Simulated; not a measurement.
# B4Ir4Ca2, BLYP: a self-consistent calculation at fixed positions

Program: an electronic-structure code (development build), plane waves with its own PAW datasets. The cell is strained, with displaced atoms. It was generated, and needn't be a real material.

## Input

Lengths are in Å, energies in eV and positions fractional. Keys for the starting density, mixing and convergence are left out.

```yaml
crystal:
  lattice:
    - [0.020851, 4.529955, 2.905438]
    - [-0.003343, -4.524454, 2.896773]
    - [5.357396, 0.011268, -2.885128]
  atoms:
    - { symbol: B, position: [0.320936, 0.67766, 0.992308] }
    - { symbol: B, position: [0.68265, 0.302065, 0.978656] }
    - { symbol: B, position: [0.422751, 0.573468, 0.509711] }
    - { symbol: B, position: [0.06683, 0.945343, 0.527619] }
    - { symbol: Ir, position: [0.399968, 0.371985, 0.735824] }
    - { symbol: Ir, position: [0.63305, 0.659605, 0.279064] }
    - { symbol: Ir, position: [0.392575, 0.892709, 0.794501] }
    - { symbol: Ir, position: [0.110333, 0.63641, 0.258289] }
    - { symbol: Ca, position: [0.97205, 0.006635, 0.001206] }
    - { symbol: Ca, position: [0.754029, 0.262448, 0.517806] }
kpoints:
  mp_grid: { grid: [4, 4, 4], shift: [0.5, 0.5, 0.0] }
magnetization:
  spin_polarized: false
scf:
  occupations: { method: gaussian, width: 0.0879 }
  lower_state_search: "off"
hamiltonian:
  pseudopotentials: { kind: paw }
  xc: blyp
basis:
  ecutwfc: 420
```

## Result

- Free energy: -52119.1623 eV per cell, -5211.9162 eV per atom (its zero depends on the PAW datasets)
- Energy extrapolated to zero smearing: -52119.1592 eV per cell
- Valence electrons: 100
- k-points at the start of the run: 32
- Spin: not polarised

Electrons near each atom are the smooth valence density's integral over a sphere (radii in Å: B 1.15, Ir 1.40, Ca 1.40). The spheres may overlap, only waves up to 11 Å⁻¹ are summed, and the values aren't ionic charges.

| Atom | Electrons |
|---|---|
| B 1 | 3.40 |
| B 2 | 3.49 |
| B 3 | 3.39 |
| B 4 | 3.32 |
| Ir 5 | 16.67 |
| Ir 6 | 16.45 |
| Ir 7 | 16.79 |
| Ir 8 | 16.39 |
| Ca 9 | 8.59 |
| Ca 10 | 8.60 |

Long-wave Fourier components of the smooth valence density, as the integral over the cell of the density times exp(-iG·r), in electrons:

| h k l | d, Å | Re | Im |
|---|---|---|---|
| 0 0 1 | 5.366 | -0.61 | 1.40 |
| 1 -1 0 | 4.527 | -0.49 | -0.60 |
| 1 0 0 | 4.463 | -14.0 | -7.77 |
| 0 1 0 | 4.447 | -9.29 | 13.7 |
| 0 1 -1 | 4.439 | -11.6 | -10.5 |
| 1 0 -1 | 4.436 | -11.6 | 14.8 |
| 1 -1 1 | 3.469 | 4.39 | 1.31 |
| 1 -1 -1 | 3.451 | -0.17 | 1.82 |
| 1 1 -1 | 2.901 | -0.27 | -3.92 |
| 1 0 1 | 2.898 | 15.3 | -21.6 |
| 0 1 1 | 2.888 | 25.8 | 16.5 |
| 0 1 -2 | 2.882 | 24.2 | -19.9 |
| 1 0 -2 | 2.876 | 15.9 | 19.9 |
| 0 0 2 | 2.683 | -18.4 | 5.92 |

This state isn't known to be the ground state.
